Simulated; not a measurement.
# Ga3PO7NaBi3, r2SCAN: a self-consistent calculation at fixed positions

Program: an electronic-structure code (development build), plane waves with its own PAW datasets. The cell is a stack of two films. It was generated, and needn't be a real material.

## Input

Lengths are in Å, energies in eV and positions fractional. Keys for the starting density, mixing and convergence are left out.

```yaml
crystal:
  lattice:
    - [4.903746, 0.012464, 0.04339]
    - [-0.528804, -4.914623, -0.094894]
    - [0.084551, 0.177972, 9.902428]
  atoms:
    - { symbol: Ga, position: [0.530322, 0.075472, 0.436624] }
    - { symbol: Ga, position: [0.13963, 0.468575, 0.445914] }
    - { symbol: Ga, position: [0.620237, 0.567933, 0.247718] }
    - { symbol: P, position: [0.116122, 0.05675, 0.187108] }
    - { symbol: O, position: [0.301785, 0.242813, 0.280214] }
    - { symbol: O, position: [0.426391, 0.729346, 0.372643] }
    - { symbol: O, position: [0.79806, 0.358093, 0.371719] }
    - { symbol: O, position: [0.564487, 0.523165, 0.059506] }
    - { symbol: O, position: [0.007962, 0.267017, 0.088847] }
    - { symbol: O, position: [0.286697, 0.921501, 0.074839] }
    - { symbol: O, position: [0.929383, 0.900564, 0.258544] }
    - { symbol: Na, position: [0.851371, 0.058039, 0.884962] }
    - { symbol: Bi, position: [0.85641, 0.602976, 0.631803] }
    - { symbol: Bi, position: [0.331136, 0.591935, 0.890179] }
    - { symbol: Bi, position: [0.332261, 0.098372, 0.627371] }
kpoints:
  mp_grid: { grid: [4, 4, 2], shift: [0.0, 0.5, 0.5] }
magnetization:
  spin_polarized: false
scf:
  occupations: { method: gaussian, width: 0.088 }
  lower_state_search: "off"
hamiltonian:
  pseudopotentials: { kind: paw }
  xc: r2scan
basis:
  ecutwfc: 500
```

## Result

- Free energy: -54827.4243 eV per cell, -3655.1616 eV per atom (its zero depends on the PAW datasets)
- Energy extrapolated to zero smearing: -54827.4203 eV per cell
- Valence electrons: 140
- k-points at the start of the run: 16
- Spin: not polarised

Electrons near each atom are the smooth valence density's integral over a sphere (radii in Å: Ga 1.40, P 1.39, O 0.95, Na 1.40, Bi 1.40). The spheres may overlap, only waves up to 11 Å⁻¹ are summed, and the values aren't ionic charges.

| Atom | Electrons |
|---|---|
| Ga 1 | 13.12 |
| Ga 2 | 12.70 |
| Ga 3 | 12.93 |
| P 4 | 10.75 |
| O 5 | 6.02 |
| O 6 | 5.88 |
| O 7 | 5.82 |
| O 8 | 5.65 |
| O 9 | 5.83 |
| O 10 | 5.87 |
| O 11 | 6.17 |
| Na 12 | 8.25 |
| Bi 13 | 12.97 |
| Bi 14 | 12.66 |
| Bi 15 | 13.24 |

Long-wave Fourier components of the smooth valence density, as its integral over the cell times exp(-iG·r), in electrons:

| h k l | d, Å | Re | Im |
|---|---|---|---|
| 0 0 1 | 9.896 | -16.9 | -18.6 |
| 0 0 2 | 4.948 | 3.90 | 7.95 |
| 0 1 0 | 4.911 | -10.8 | -3.25 |
| 1 0 0 | 4.874 | -9.61 | -8.98 |
| 0 1 -1 | 4.464 | 5.47 | 2.70 |
| 1 0 1 | 4.396 | 7.21 | 6.43 |
| 1 0 -1 | 4.349 | 0.07 | -7.25 |
| 0 1 1 | 4.337 | -2.65 | 11.2 |
| 1 -1 0 | 3.665 | 3.65 | -0.66 |
| 0 1 -2 | 3.551 | 0.54 | -1.41 |
| 1 0 2 | 3.496 | -1.21 | -19.2 |
| 1 -1 1 | 3.479 | 19.5 | 7.53 |
| 1 0 -2 | 3.449 | -1.33 | -2.21 |
| 0 1 2 | 3.424 | 0.80 | -11.3 |

This state isn't known to be the ground state.
